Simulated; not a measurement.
# Zn2YSi2, r2SCAN: a self-consistent calculation at fixed positions

Program: an electronic-structure code (development build), plane waves with its own PAW datasets. The cell is a known structure type with other elements put in, then strained and with its atoms displaced. It was generated, and needn't be a real material.

## Input

Lengths are in Å, energies in eV and positions fractional. Keys for the starting density, mixing and convergence are left out.

```yaml
crystal:
  lattice:
    - [-0.079102, 4.194853, -0.142413]
    - [4.37462, -0.079102, 0.008572]
    - [2.137814, 2.2231, -4.790149]
  atoms:
    - { symbol: Zn, position: [0.732683, 0.226177, 0.540657] }
    - { symbol: Zn, position: [0.174364, 0.719325, 0.565901] }
    - { symbol: "Y", position: [0.946745, 0.985253, 0.024687] }
    - { symbol: Si, position: [0.373889, 0.401767, 0.27717] }
    - { symbol: Si, position: [0.637144, 0.651611, 0.717607] }
kpoints:
  mp_grid: { grid: [5, 5, 4], shift: [0.5, 0.5, 0.0] }
magnetization:
  spin_polarized: false
scf:
  occupations: { method: fermi_dirac }
  lower_state_search: "off"
hamiltonian:
  pseudopotentials: { kind: paw }
  xc: r2scan
basis:
  ecutwfc: 500
```

## Result

- Free energy: -11789.2351 eV per cell, -2357.8470 eV per atom (its zero depends on the PAW datasets)
- Energy extrapolated to zero smearing: -11789.2049 eV per cell
- Valence electrons: 43
- k-points at the start of the run: 51
- Spin: not polarised

Electrons near each atom are the smooth valence density's integral over a sphere (radii in Å: Zn 1.40, Y 1.40, Si 1.40). The spheres may overlap, only waves up to 11 Å⁻¹ are summed, and the values aren't ionic charges.

| Atom | Electrons |
|---|---|
| Zn 1 | 11.76 |
| Zn 2 | 11.88 |
| Y 3 | 8.81 |
| Si 4 | 3.43 |
| Si 5 | 3.86 |

Long-wave Fourier components of the smooth valence density, as its integral over the cell times exp(-iG·r), in electrons:

| h k l | d, Å | Re | Im |
|---|---|---|---|
| 0 0 1 | 4.715 | -12.5 | 5.48 |
| 0 1 0 | 3.970 | 3.63 | 1.06 |
| 0 1 1 | 3.963 | 3.52 | 0.12 |
| 1 0 1 | 3.927 | 2.32 | 1.36 |
| 1 0 0 | 3.731 | 6.96 | 3.26 |
| 1 -1 0 | 3.080 | -9.30 | -0.45 |
| 1 1 1 | 2.969 | -9.65 | -1.18 |
| 1 -1 1 | 2.643 | 19.5 | -2.96 |
| 1 0 2 | 2.601 | 5.94 | -0.04 |
| 1 1 2 | 2.568 | 18.8 | -2.53 |
| 0 1 -1 | 2.555 | 6.42 | 1.58 |
| 0 1 2 | 2.550 | 7.07 | -2.06 |
| 1 -1 -1 | 2.519 | 16.7 | 8.06 |
| 1 1 0 | 2.461 | 16.5 | 8.19 |

This state isn't known to be the ground state.
